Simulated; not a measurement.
# Co2K2S4, BLYP: a self-consistent calculation at fixed positions

Program: an electronic-structure code (development build), plane waves with its own PAW datasets. The cell is a known structure type with other elements put in, at an estimated volume. It was generated, and needn't be a real material.

## Input

Lengths are in Å, energies in eV and positions fractional. Keys for the starting density, mixing and convergence are left out.

```yaml
crystal:
  lattice:
    - [3.49733407, 5.58023296, 0.0]
    - [3.49733407, -5.58023296, 0.0]
    - [2.09812455, 0.0, -4.89530069]
  atoms:
    - { symbol: Co, position: [0.99668, 0.00332, 0.75] }
    - { symbol: Co, position: [0.00332, 0.99668, 0.25] }
    - { symbol: K, position: [0.3572, 0.6428, 0.75] }
    - { symbol: K, position: [0.6428, 0.3572, 0.25] }
    - { symbol: S, position: [0.3058, 0.0862, 0.8932] }
    - { symbol: S, position: [0.9138, 0.6942, 0.6068] }
    - { symbol: S, position: [0.6942, 0.9138, 0.1068] }
    - { symbol: S, position: [0.0862, 0.3058, 0.3932] }
kpoints:
  mp_grid: { grid: [3, 3, 4], shift: [0.0, 0.0, 0.5] }
magnetization:
  spin_polarized: false
scf:
  occupations: { method: fermi_dirac }
  lower_state_search: "off"
hamiltonian:
  pseudopotentials: { kind: paw }
  xc: blyp
basis:
  ecutwfc: 420
```

## Result

- Free energy: -16988.0844 eV per cell, -2123.5106 eV per atom (its zero depends on the PAW datasets)
- Energy extrapolated to zero smearing: -16987.9656 eV per cell
- Valence electrons: 76
- k-points at the start of the run: 12
- Spin: not polarised

Electrons near each atom are the smooth valence density's integral over a sphere (radii in Å: Co 1.39, K 1.40, S 1.32). The spheres may overlap, only waves up to 11 Å⁻¹ are summed, and the values aren't ionic charges.

| Atom | Electrons |
|---|---|
| Co 1 | 17.05 |
| Co 2 | 17.05 |
| K 3 | 7.83 |
| K 4 | 7.83 |
| S 5 | 5.36 |
| S 6 | 5.36 |
| S 7 | 5.36 |
| S 8 | 5.36 |

Long-wave Fourier components of the smooth valence density, as its integral over the cell times exp(-iG·r), in electrons:

| h k l | d, Å | Re | Im |
|---|---|---|---|
| 1 -1 0 | 5.580 | 31.1 | 0.00 |
| 0 1 0 | 5.571 | 26.5 | 0.00 |
| 1 0 0 | 5.571 | 26.5 | 0.00 |
| 0 1 1 | 4.521 | -3.99 | 0.00 |
| 1 0 1 | 4.521 | 3.99 | 0.00 |
| 1 -1 1 | 3.680 | -4.05 | 0.00 |
| 1 -1 -1 | 3.680 | 4.05 | 0.00 |
| 1 -2 0 | 3.220 | 33.5 | 0.00 |
| 2 -1 0 | 3.220 | 33.5 | 0.00 |
| 1 1 0 | 3.215 | 27.6 | 0.00 |
| 0 1 -1 | 3.178 | 14.8 | 0.00 |
| 1 0 -1 | 3.178 | -14.8 | 0.00 |
| 1 -2 -1 | 2.973 | 2.04 | 0.00 |
| 2 -1 1 | 2.973 | -2.04 | 0.00 |

This state isn't known to be the ground state.
